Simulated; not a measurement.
# Cu2Sn2, r2SCAN: a self-consistent calculation at fixed positions

Program: an electronic-structure code (development build), plane waves with its own PAW datasets. The cell matches entry 9008892 of the Crystallography Open Database, at 0.999 times its volume per atom.

## Input

Lengths are in Å, energies in eV and positions fractional. Keys for the starting density, mixing and convergence are left out.

```yaml
crystal:
  lattice:
    - [4.18823803, 0.0, 0.0]
    - [-2.09411902, 3.62712409, 0.0]
    - [0.0, 0.0, 5.08386125]
  atoms:
    - { symbol: Cu, position: [0.0, 0.0, 0.0] }
    - { symbol: Cu, position: [0.0, 0.0, 0.5] }
    - { symbol: Sn, position: [0.33333, 0.66667, 0.25] }
    - { symbol: Sn, position: [0.66666, 0.33333, 0.75] }
kpoints:
  mp_grid: { grid: [5, 5, 4], shift: [0.0, 0.0, 0.5] }
magnetization:
  spin_polarized: false
scf:
  occupations: { method: fermi_dirac }
  lower_state_search: "off"
hamiltonian:
  pseudopotentials: { kind: paw }
  xc: r2scan
basis:
  ecutwfc: 500
```

## Result

- Free energy: -25339.7657 eV per cell, -6334.9414 eV per atom (its zero depends on the PAW datasets)
- Energy extrapolated to zero smearing: -25339.7493 eV per cell
- Valence electrons: 66
- k-points at the start of the run: 10
- Spin: not polarised

Electrons near each atom are the smooth valence density's integral over a sphere (radii in Å: Cu 1.40, Sn 1.40). The spheres may overlap, only waves up to 11 Å⁻¹ are summed, and the values aren't ionic charges.

| Atom | Electrons |
|---|---|
| Cu 1 | 18.73 |
| Cu 2 | 18.73 |
| Sn 3 | 12.21 |
| Sn 4 | 12.21 |

Long-wave Fourier components of the smooth valence density, as its integral over the cell times exp(-iG·r), in electrons:

| h k l | d, Å | Re | Im |
|---|---|---|---|
| 0 1 0 | 3.627 | 22.0 | 0.00 |
| 1 0 0 | 3.627 | 22.0 | 0.00 |
| 1 -1 0 | 3.627 | 22.0 | 0.00 |
| 0 1 1 | 2.953 | 13.9 | 0.00 |
| 0 1 -1 | 2.953 | -13.9 | 0.00 |
| 1 0 1 | 2.953 | -13.9 | 0.00 |
| 1 0 -1 | 2.953 | 13.9 | 0.00 |
| 1 -1 1 | 2.953 | 13.9 | 0.00 |
| 1 -1 -1 | 2.953 | -13.9 | 0.00 |
| 0 0 2 | 2.542 | 12.8 | 0.00 |
| 1 1 0 | 2.094 | 34.6 | 0.00 |
| 2 -1 0 | 2.094 | 34.6 | 0.00 |
| 1 -2 0 | 2.094 | 34.6 | 0.00 |
| 0 1 2 | 2.082 | 28.9 | 0.00 |

This state isn't known to be the ground state.
